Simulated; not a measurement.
# EuZn, a composed functional: a self-consistent calculation at fixed positions

Program: an electronic-structure code (development build), plane waves with its own PAW datasets. The cell matches entry 1524569 of the Crystallography Open Database, at 0.982 times its volume per atom.

## Input

Lengths are in Å, energies in eV and positions fractional. Keys for the starting density, mixing and convergence are left out.

```yaml
crystal:
  lattice:
    - [3.78443263, 0.0, 0.0]
    - [0.0, 3.78443263, 0.0]
    - [0.0, 0.0, 3.78443263]
  atoms:
    - { symbol: Eu, position: [0.0, 0.0, 0.0], spin: 7.0 }
    - { symbol: Zn, position: [0.5, 0.5, 0.5] }
kpoints:
  mp_grid: { grid: [3, 3, 3], shift: [0, 0, 0] }
magnetization:
  spin_polarized: true
scf:
  occupations: { method: fermi_dirac }
hamiltonian:
  pseudopotentials: { kind: paw }
  xc:
    exchange: pbe
    correlation: pbe
    exx: { coeff: 0.464, omega: 0.123 }
basis:
  ecutwfc: 420
```

## Result

The hybrid ran on the mesh above. Its free energy and density were then corrected to a 5×5×5 mesh, by adding the change that a PBE run showed between the two meshes.

- Free energy: -12090.2421 eV per cell, -6045.1211 eV per atom (its zero depends on the PAW datasets)
- Valence electrons: 29
- k-points at the start of the run: 4
- Spin: collinear
- Total spin moment of the cell: about 8.4 μB

Electrons near each atom are the smooth valence density's integral over a sphere (radii in Å: Eu 1.40, Zn 1.40). The spheres may overlap, only waves up to 11 Å⁻¹ are summed, and the values aren't ionic charges. The spin moments are the program's own, from other spheres that don't overlap.

| Atom | Electrons | Spin moment, μB |
|---|---|---|
| Eu 1 | 14.88 | 7.22 |
| Zn 2 | 11.08 | 0.37 |

Long-wave Fourier components of the smooth valence density, as its integral over the cell times exp(-iG·r), in electrons:

| h k l | d, Å | Re | Im |
|---|---|---|---|
| 0 0 1 | 3.784 | 2.12 | 0.00 |
| 0 1 0 | 3.784 | 2.12 | 0.00 |
| 1 0 0 | 3.784 | 2.12 | 0.00 |
| 0 1 1 | 2.676 | 16.7 | 0.00 |
| 0 1 -1 | 2.676 | 16.7 | 0.00 |
| 1 0 1 | 2.676 | 16.7 | 0.00 |
| 1 0 -1 | 2.676 | 16.7 | 0.00 |
| 1 1 0 | 2.676 | 16.7 | 0.00 |
| 1 -1 0 | 2.676 | 16.7 | 0.00 |
| 1 1 1 | 2.185 | 0.20 | 0.00 |
| 1 1 -1 | 2.185 | 0.20 | 0.00 |
| 1 -1 1 | 2.185 | 0.20 | 0.00 |
| 1 -1 -1 | 2.185 | 0.20 | 0.00 |
| 0 0 2 | 1.892 | 11.8 | 0.00 |

A later search on this cell and these settings reached a state 53 meV per atom lower, so the state above isn't the ground state.
